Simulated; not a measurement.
# Cs4Cr4Cl12, PBEsol: a self-consistent calculation at fixed positions

Program: an electronic-structure code (development build), plane waves with its own PAW datasets. The cell is a crystal's, with a point defect. It was generated, and needn't be a real material.

## Input

Lengths are in Å, energies in eV and positions fractional. Keys for the starting density, mixing and convergence are left out.

```yaml
crystal:
  lattice:
    - [3.617607, 6.269561, 0.059481]
    - [-3.643988, 6.343706, 6.320831]
    - [3.69014, -6.252524, 6.255673]
  atoms:
    - { symbol: Cs, position: [0.352302, 0.558073, 0.226574] }
    - { symbol: Cs, position: [0.311633, 0.056311, 0.70143] }
    - { symbol: Cs, position: [0.65304, 0.980489, 0.304636] }
    - { symbol: Cs, position: [0.706325, 0.411006, 0.763905] }
    - { symbol: Cr, position: [0.968399, 0.995182, 0.996054] }
    - { symbol: Cr, position: [0.012733, 0.493971, 0.508468] }
    - { symbol: Cl, position: [0.015012, 0.242841, 0.244718] }
    - { symbol: Cr, position: [0.000981, 0.779292, 0.75772] }
    - { symbol: Cl, position: [0.20737, 0.952962, 0.30948] }
    - { symbol: Cr, position: [0.137844, 0.50858, 0.786186] }
    - { symbol: Cl, position: [0.306636, 0.327369, 0.447395] }
    - { symbol: Cl, position: [0.265519, 0.839727, 0.971136] }
    - { symbol: Cl, position: [0.173045, 0.214305, 0.058511] }
    - { symbol: Cl, position: [0.152546, 0.750252, 0.587427] }
    - { symbol: Cl, position: [0.857299, 0.508436, 0.215841] }
    - { symbol: Cl, position: [0.820377, 0.052397, 0.724696] }
    - { symbol: Cl, position: [0.677482, 0.22666, 0.087253] }
    - { symbol: Cl, position: [0.66672, 0.705837, 0.549315] }
    - { symbol: Cl, position: [0.824566, 0.334613, 0.466889] }
    - { symbol: Cl, position: [0.852403, 0.803354, 0.949298] }
kpoints:
  mp_grid: { grid: [3, 2, 2], shift: [0.0, 0.0, 0.5] }
magnetization:
  spin_polarized: false
scf:
  occupations: { method: cold, width: 0.1288 }
  lower_state_search: "off"
hamiltonian:
  pseudopotentials: { kind: paw }
  xc: pbesol
total_charge: -2
basis:
  ecutwfc: 420
```

## Result

- Free energy: -48468.2374 eV per cell, -2423.4119 eV per atom (its zero depends on the PAW datasets)
- Energy extrapolated to zero smearing: -48468.2410 eV per cell
- Valence electrons: 178
- k-points at the start of the run: 6
- Spin: not polarised

Electrons near each atom are the smooth valence density's integral over a sphere (radii in Å: Cs 1.40, Cr 1.40, Cl 1.28). The spheres may overlap, only waves up to 11 Å⁻¹ are summed, and the values aren't ionic charges.

| Atom | Electrons |
|---|---|
| Cs 1 | 6.70 |
| Cs 2 | 6.69 |
| Cs 3 | 6.70 |
| Cs 4 | 6.71 |
| Cr 5 | 13.36 |
| Cr 6 | 13.19 |
| Cl 7 | 6.33 |
| Cr 8 | 13.52 |
| Cl 9 | 6.19 |
| Cr 10 | 13.07 |
| Cl 11 | 6.24 |
| Cl 12 | 6.33 |
| Cl 13 | 6.20 |
| Cl 14 | 6.28 |
| Cl 15 | 6.23 |
| Cl 16 | 6.26 |
| Cl 17 | 6.19 |
| Cl 18 | 6.17 |
| Cl 19 | 6.26 |
| Cl 20 | 6.31 |

Long-wave Fourier components of the smooth valence density, as its integral over the cell times exp(-iG·r), in electrons:

| h k l | d, Å | Re | Im |
|---|---|---|---|
| 0 1 0 | 8.922 | -3.69 | 4.34 |
| 0 0 1 | 8.914 | -1.40 | 14.1 |
| 0 1 -1 | 6.324 | 48.7 | 3.79 |
| 1 1 0 | 6.318 | 0.91 | 12.7 |
| 0 1 1 | 6.288 | 4.99 | -2.22 |
| 1 1 -1 | 6.283 | 51.2 | 7.52 |
| 1 0 0 | 6.280 | 51.4 | -5.24 |
| 1 0 -1 | 6.229 | 3.24 | -17.7 |
| 1 2 0 | 4.477 | 7.06 | 3.77 |
| 1 1 1 | 4.474 | -0.46 | 6.42 |
| 1 2 -1 | 4.471 | -6.82 | 3.88 |
| 1 0 1 | 4.468 | 8.07 | 17.9 |
| 0 2 0 | 4.461 | 16.1 | 12.4 |
| 0 0 2 | 4.457 | -5.54 | -1.09 |

This state isn't known to be the ground state.
